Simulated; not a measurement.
# GeCsI3, a composed functional: a self-consistent calculation at fixed positions

Program: an electronic-structure code (development build), plane waves with its own PAW datasets. The cell is a known structure type with other elements put in, at an estimated volume. It was generated, and needn't be a real material.

## Input

Lengths are in Å, energies in eV and positions fractional. Keys for the starting density, mixing and convergence are left out.

```yaml
crystal:
  lattice:
    - [5.945198, 0.0, 0.0]
    - [0.0, 5.945198, 0.0]
    - [0.0, 0.0, 5.945198]
  atoms:
    - { symbol: Ge, position: [0.0, 0.0, 0.0] }
    - { symbol: Cs, position: [0.5, 0.5, 0.5] }
    - { symbol: I, position: [0.5, 0.0, 0.0] }
    - { symbol: I, position: [0.0, 0.5, 0.0] }
    - { symbol: I, position: [0.0, 0.0, 0.5] }
kpoints:
  mp_grid: { grid: [2, 2, 2], shift: [0, 0, 0] }
magnetization:
  spin_polarized: false
scf:
  occupations: { method: fermi_dirac, width: 0.0872 }
hamiltonian:
  pseudopotentials: { kind: paw }
  xc: { exchange: pbe, correlation: pbe, exx: { coeff: 0.212 } }
basis:
  ecutwfc: 420
```

## Result

The hybrid ran on the mesh above. Its free energy and density were then corrected to a 3×3×3 mesh, by adding the change that a PBE run showed between the two meshes.

- Free energy: -32522.6302 eV per cell, -6504.5260 eV per atom (its zero depends on the PAW datasets)
- Valence electrons: 74
- k-points at the start of the run: 4
- Spin: not polarised

Electrons near each atom are the smooth valence density's integral over a sphere (radii in Å: Ge 1.40, Cs 1.40, I 1.40). The spheres may overlap, only waves up to 11 Å⁻¹ are summed, and the values aren't ionic charges.

| Atom | Electrons |
|---|---|
| Ge 1 | 12.41 |
| Cs 2 | 6.64 |
| I 3 | 15.08 |
| I 4 | 15.08 |
| I 5 | 15.08 |

Long-wave Fourier components of the smooth valence density, as its integral over the cell times exp(-iG·r), in electrons:

| h k l | d, Å | Re | Im |
|---|---|---|---|
| 0 0 1 | 5.945 | 20.5 | 0.00 |
| 0 1 0 | 5.945 | 20.5 | 0.00 |
| 1 0 0 | 5.945 | 20.5 | 0.00 |
| 0 1 1 | 4.204 | 3.15 | 0.00 |
| 0 1 -1 | 4.204 | 3.15 | 0.00 |
| 1 0 1 | 4.204 | 3.15 | 0.00 |
| 1 0 -1 | 4.204 | 3.15 | 0.00 |
| 1 1 0 | 4.204 | 3.15 | 0.00 |
| 1 -1 0 | 4.204 | 3.15 | 0.00 |
| 1 1 1 | 3.433 | -27.4 | 0.00 |
| 1 1 -1 | 3.433 | -27.4 | 0.00 |
| 1 -1 1 | 3.433 | -27.4 | 0.00 |
| 1 -1 -1 | 3.433 | -27.4 | 0.00 |
| 0 0 2 | 2.973 | 42.5 | 0.00 |

This state isn't known to be the ground state.
